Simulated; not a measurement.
# Nd2Rh4, r2SCAN: a self-consistent calculation at fixed positions

Program: an electronic-structure code (development build), plane waves with its own PAW datasets. The cell matches entry 2310888 of the Crystallography Open Database, at 1.009 times its volume per atom.

## Input

Lengths are in Å, energies in eV and positions fractional. Keys for the starting density, mixing and convergence are left out.

```yaml
crystal:
  lattice:
    - [0.0, 3.79372763, 3.79372763]
    - [3.79372763, 0.0, 3.79372763]
    - [3.79372763, 3.79372763, 0.0]
  atoms:
    - { symbol: Nd, position: [0.0, 0.0, 0.0], spin: 3.0 }
    - { symbol: Nd, position: [0.25, 0.25, 0.25], spin: 3.0 }
    - { symbol: Rh, position: [0.625, 0.625, 0.625], spin: 1.0 }
    - { symbol: Rh, position: [0.125, 0.625, 0.625], spin: 1.0 }
    - { symbol: Rh, position: [0.625, 0.625, 0.125], spin: 1.0 }
    - { symbol: Rh, position: [0.625, 0.125, 0.625], spin: 1.0 }
kpoints:
  mp_grid: { grid: [4, 4, 4], shift: [0.0, 0.0, 0.0] }
magnetization:
  spin_polarized: true
scf:
  occupations: { method: fermi_dirac }
hamiltonian:
  pseudopotentials: { kind: paw }
  xc: r2scan
basis:
  ecutwfc: 500
```

## Result

- Free energy: -40355.9426 eV per cell, -6725.9904 eV per atom (its zero depends on the PAW datasets)
- Energy extrapolated to zero smearing: -40355.8631 eV per cell
- Valence electrons: 96
- k-points at the start of the run: 36 (the crystal's symmetry wasn't imposed)
- Spin: collinear
- Total spin moment of the cell: about 5.9 μB

Electrons near each atom are the smooth valence density's integral over a sphere (radii in Å: Nd 1.40, Rh 1.40). The spheres may overlap, only waves up to 11 Å⁻¹ are summed, and the values aren't ionic charges. The spin moments are the program's own, from other spheres that don't overlap.

| Atom | Electrons | Spin moment, μB |
|---|---|---|
| Nd 1 | 11.63 | 3.14 |
| Nd 2 | 11.63 | 3.14 |
| Rh 3 | 16.40 | -0.16 |
| Rh 4 | 16.40 | -0.16 |
| Rh 5 | 16.40 | -0.16 |
| Rh 6 | 16.40 | -0.16 |

Long-wave Fourier components of the smooth valence density, as the integral over the cell of the density times exp(-iG·r), in electrons:

| h k l | d, Å | Re | Im |
|---|---|---|---|
| 0 0 1 | 4.381 | -9.78 | 9.79 |
| 0 1 0 | 4.381 | -9.78 | 9.79 |
| 1 0 0 | 4.381 | -9.79 | 9.78 |
| 1 1 1 | 4.381 | -9.79 | -9.78 |
| 0 1 -1 | 2.683 | 11.1 | 0.00 |
| 1 0 -1 | 2.683 | 11.1 | 0.00 |
| 1 1 2 | 2.683 | 11.1 | 0.00 |
| 1 -1 0 | 2.683 | 11.1 | 0.00 |
| 1 2 1 | 2.683 | 11.1 | 0.00 |
| 2 1 1 | 2.683 | 11.1 | 0.00 |
| 0 1 2 | 2.288 | 15.7 | 15.7 |
| 0 2 1 | 2.288 | 15.7 | 15.7 |
| 1 0 2 | 2.288 | 15.7 | 15.7 |
| 1 1 -1 | 2.288 | 15.7 | -15.7 |

This state isn't known to be the ground state. An open f shell has many self-consistent states, and a run often ends in a higher one.
